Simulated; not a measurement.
# Cu2Rh4S8, r2SCAN: a self-consistent calculation at fixed positions

Program: an electronic-structure code (development build), plane waves with its own PAW datasets. The cell is a known structure type with other elements put in, at an estimated volume. It was generated, and needn't be a real material.

## Input

Lengths are in Å, energies in eV and positions fractional. Keys for the starting density, mixing and convergence are left out.

```yaml
crystal:
  lattice:
    - [0.0, 4.834678, 4.834678]
    - [4.834678, 0.0, 4.834678]
    - [4.834678, 4.834678, 0.0]
  atoms:
    - { symbol: Cu, position: [0.125, 0.125, 0.125] }
    - { symbol: Cu, position: [0.875, 0.875, 0.875] }
    - { symbol: Rh, position: [0.5, 0.5, 0.5] }
    - { symbol: Rh, position: [0.0, 0.5, 0.5] }
    - { symbol: Rh, position: [0.5, 0.5, 0.0] }
    - { symbol: Rh, position: [0.5, 0.0, 0.5] }
    - { symbol: S, position: [0.263, 0.263, 0.263] }
    - { symbol: S, position: [0.289, 0.737, 0.737] }
    - { symbol: S, position: [0.263, 0.263, 0.711] }
    - { symbol: S, position: [0.737, 0.289, 0.737] }
    - { symbol: S, position: [0.711, 0.263, 0.263] }
    - { symbol: S, position: [0.737, 0.737, 0.737] }
    - { symbol: S, position: [0.263, 0.711, 0.263] }
    - { symbol: S, position: [0.737, 0.737, 0.289] }
kpoints:
  mp_grid: { grid: [3, 3, 3], shift: [0.0, 0.0, 0.0] }
magnetization:
  spin_polarized: false
scf:
  occupations: { method: fermi_dirac, width: 0.0314 }
  lower_state_search: "off"
hamiltonian:
  pseudopotentials: { kind: paw }
  xc: r2scan
basis:
  ecutwfc: 500
```

## Result

- Free energy: -46177.4583 eV per cell, -3298.3899 eV per atom (its zero depends on the PAW datasets)
- Energy extrapolated to zero smearing: -46177.4472 eV per cell
- Valence electrons: 154
- k-points at the start of the run: 4
- Spin: not polarised

Electrons near each atom are the smooth valence density's integral over a sphere (radii in Å: Cu 1.40, Rh 1.40, S 1.32). The spheres may overlap, only waves up to 11 Å⁻¹ are summed, and the values aren't ionic charges.

| Atom | Electrons |
|---|---|
| Cu 1 | 18.67 |
| Cu 2 | 18.67 |
| Rh 3 | 16.85 |
| Rh 4 | 16.85 |
| Rh 5 | 16.85 |
| Rh 6 | 16.85 |
| S 7 | 5.64 |
| S 8 | 5.64 |
| S 9 | 5.64 |
| S 10 | 5.64 |
| S 11 | 5.64 |
| S 12 | 5.64 |
| S 13 | 5.64 |
| S 14 | 5.64 |

Long-wave Fourier components of the smooth valence density, as its integral over the cell times exp(-iG·r), in electrons:

| h k l | d, Å | Re | Im |
|---|---|---|---|
| 0 0 1 | 5.583 | -9.27 | 0.00 |
| 0 1 0 | 5.583 | -9.27 | 0.00 |
| 1 0 0 | 5.583 | -9.27 | 0.00 |
| 1 1 1 | 5.583 | 9.27 | 0.00 |
| 0 1 -1 | 3.419 | 31.3 | 0.00 |
| 1 0 -1 | 3.419 | 31.3 | 0.00 |
| 1 1 2 | 3.419 | -31.3 | 0.00 |
| 1 2 1 | 3.419 | -31.3 | 0.00 |
| 1 -1 0 | 3.419 | 31.3 | 0.00 |
| 2 1 1 | 3.419 | -31.3 | 0.00 |
| 0 1 2 | 2.915 | -40.4 | 0.00 |
| 0 2 1 | 2.915 | -40.4 | 0.00 |
| 1 0 2 | 2.915 | -40.4 | 0.00 |
| 1 1 -1 | 2.915 | 40.4 | 0.00 |

This state isn't known to be the ground state.
